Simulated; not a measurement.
# Sr2As2, revPBE: a self-consistent calculation at fixed positions

Program: an electronic-structure code (development build), plane waves with its own PAW datasets. The system is an isolated atom, molecule or cluster in a periodic box.

## Input

Lengths are in Å, energies in eV and positions fractional. Keys for the starting density, mixing and convergence are left out.

```yaml
crystal:
  lattice:
    - [16.154433, 0.0, 0.0]
    - [0.0, 16.154433, 0.0]
    - [0.0, 0.0, 16.154433]
  atoms:
    - { symbol: Sr, position: [0.5, 0.5, 0.5] }
    - { symbol: Sr, position: [0.458577097, 0.5, 0.725038301] }
    - { symbol: As, position: [0.629149068, 0.5, 0.647020102] }
    - { symbol: As, position: [0.393801342, 0.629935876, 0.601282468] }
kpoints:
  mp_grid: { grid: [1, 1, 1], shift: [0.0, 0.0, 0.0] }
magnetization:
  spin_polarized: false
scf:
  occupations: { method: fermi_dirac }
  lower_state_search: "off"
hamiltonian:
  pseudopotentials: { kind: paw }
  xc: revpbe
total_charge: -1
basis:
  ecutwfc: 420
```

## Result

- Free energy: -16818.3451 eV per cell, -4204.5863 eV per atom (its zero depends on the PAW datasets)
- Energy extrapolated to zero smearing: -16818.2295 eV per cell
- Valence electrons: 51
- k-points at the start of the run: 1
- Spin: not polarised

Electrons near each atom are the smooth valence density's integral over a sphere (radii in Å: Sr 1.40, As 1.40). The spheres may overlap, only waves up to 11 Å⁻¹ are summed, and the values aren't ionic charges.

| Atom | Electrons |
|---|---|
| Sr 1 | 8.00 |
| Sr 2 | 8.03 |
| As 3 | 13.76 |
| As 4 | 13.74 |

Long-wave Fourier components of the smooth valence density, as its integral over the cell times exp(-iG·r), in electrons:

| h k l | d, Å | Re | Im |
|---|---|---|---|
| 0 0 1 | 16.154 | -32.6 | 30.8 |
| 0 1 0 | 16.154 | -44.7 | 11.2 |
| 1 0 0 | 16.154 | -41.1 | -0.78 |
| 0 1 1 | 11.423 | 21.4 | -36.0 |
| 0 1 -1 | 11.423 | 34.5 | 18.3 |
| 1 0 1 | 11.423 | 25.3 | -22.6 |
| 1 0 -1 | 11.423 | 27.2 | 25.3 |
| 1 1 0 | 11.423 | 43.1 | -10.8 |
| 1 -1 0 | 11.423 | 29.3 | 6.36 |
| 1 1 1 | 9.327 | -20.4 | 33.0 |
| 1 1 -1 | 9.327 | -35.7 | -17.4 |
| 1 -1 1 | 9.327 | -19.6 | 11.4 |
| 1 -1 -1 | 9.327 | -14.9 | -23.0 |
| 0 0 2 | 8.077 | 0.75 | -30.7 |

This state isn't known to be the ground state.
